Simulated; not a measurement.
# V2K4Be, PBE: a self-consistent calculation at fixed positions

Program: an electronic-structure code (development build), plane waves with its own PAW datasets. The cell is a known structure type with other elements put in, then strained and with its atoms displaced. It was generated, and needn't be a real material.

## Input

Lengths are in Å, energies in eV and positions fractional. Keys for the starting density, mixing and convergence are left out.

```yaml
crystal:
  lattice:
    - [5.576702, -0.089411, -0.063623]
    - [-2.865783, 5.005985, 0.010505]
    - [-0.043761, -3.344399, 8.274014]
  atoms:
    - { symbol: V, position: [0.058076, 0.135137, 0.240805] }
    - { symbol: V, position: [0.921069, 0.853884, 0.77273] }
    - { symbol: K, position: [0.375269, 0.713361, 0.132486] }
    - { symbol: K, position: [0.639398, 0.236875, 0.865882] }
    - { symbol: K, position: [0.233187, 0.443364, 0.626632] }
    - { symbol: K, position: [0.778973, 0.566634, 0.374469] }
    - { symbol: Be, position: [0.993259, 0.974656, 0.013217] }
kpoints:
  mp_grid: { grid: [4, 4, 2], shift: [0.5, 0.0, 0.5] }
magnetization:
  spin_polarized: false
scf:
  occupations: { method: fermi_dirac }
  lower_state_search: "off"
hamiltonian:
  pseudopotentials: { kind: paw }
  xc: pbe
basis:
  ecutwfc: 420
```

## Result

- Free energy: -12056.6355 eV per cell, -1722.3765 eV per atom (its zero depends on the PAW datasets)
- Energy extrapolated to zero smearing: -12056.3056 eV per cell
- Valence electrons: 64
- k-points at the start of the run: 16
- Spin: not polarised

Electrons near each atom are the smooth valence density's integral over a sphere (radii in Å: V 1.40, K 1.40, Be 1.31). The spheres may overlap, only waves up to 11 Å⁻¹ are summed, and the values aren't ionic charges.

| Atom | Electrons |
|---|---|
| V 1 | 12.00 |
| V 2 | 11.92 |
| K 3 | 7.87 |
| K 4 | 7.87 |
| K 5 | 7.88 |
| K 6 | 7.88 |
| Be 7 | 2.62 |

Long-wave Fourier components of the smooth valence density, as its integral over the cell times exp(-iG·r), in electrons:

| h k l | d, Å | Re | Im |
|---|---|---|---|
| 0 0 1 | 8.258 | 3.79 | -0.17 |
| 0 1 -1 | 4.872 | 13.7 | -0.04 |
| 1 -1 0 | 4.846 | 14.7 | 2.30 |
| 1 0 0 | 4.686 | 13.3 | 1.66 |
| 0 1 0 | 4.589 | 1.42 | 0.90 |
| 1 -1 1 | 4.553 | 2.07 | -0.50 |
| 1 0 -1 | 4.508 | 2.55 | 1.62 |
| 0 0 2 | 4.129 | -19.6 | 1.42 |
| 0 1 -2 | 3.889 | -14.9 | -2.58 |
| 1 -1 -1 | 3.885 | -11.0 | 1.97 |
| 1 0 1 | 3.747 | -9.76 | -0.01 |
| 0 1 1 | 3.489 | 6.23 | 1.08 |
| 1 0 -2 | 3.488 | 6.65 | -2.84 |
| 1 -1 2 | 3.466 | 6.20 | -1.33 |

This state isn't known to be the ground state.
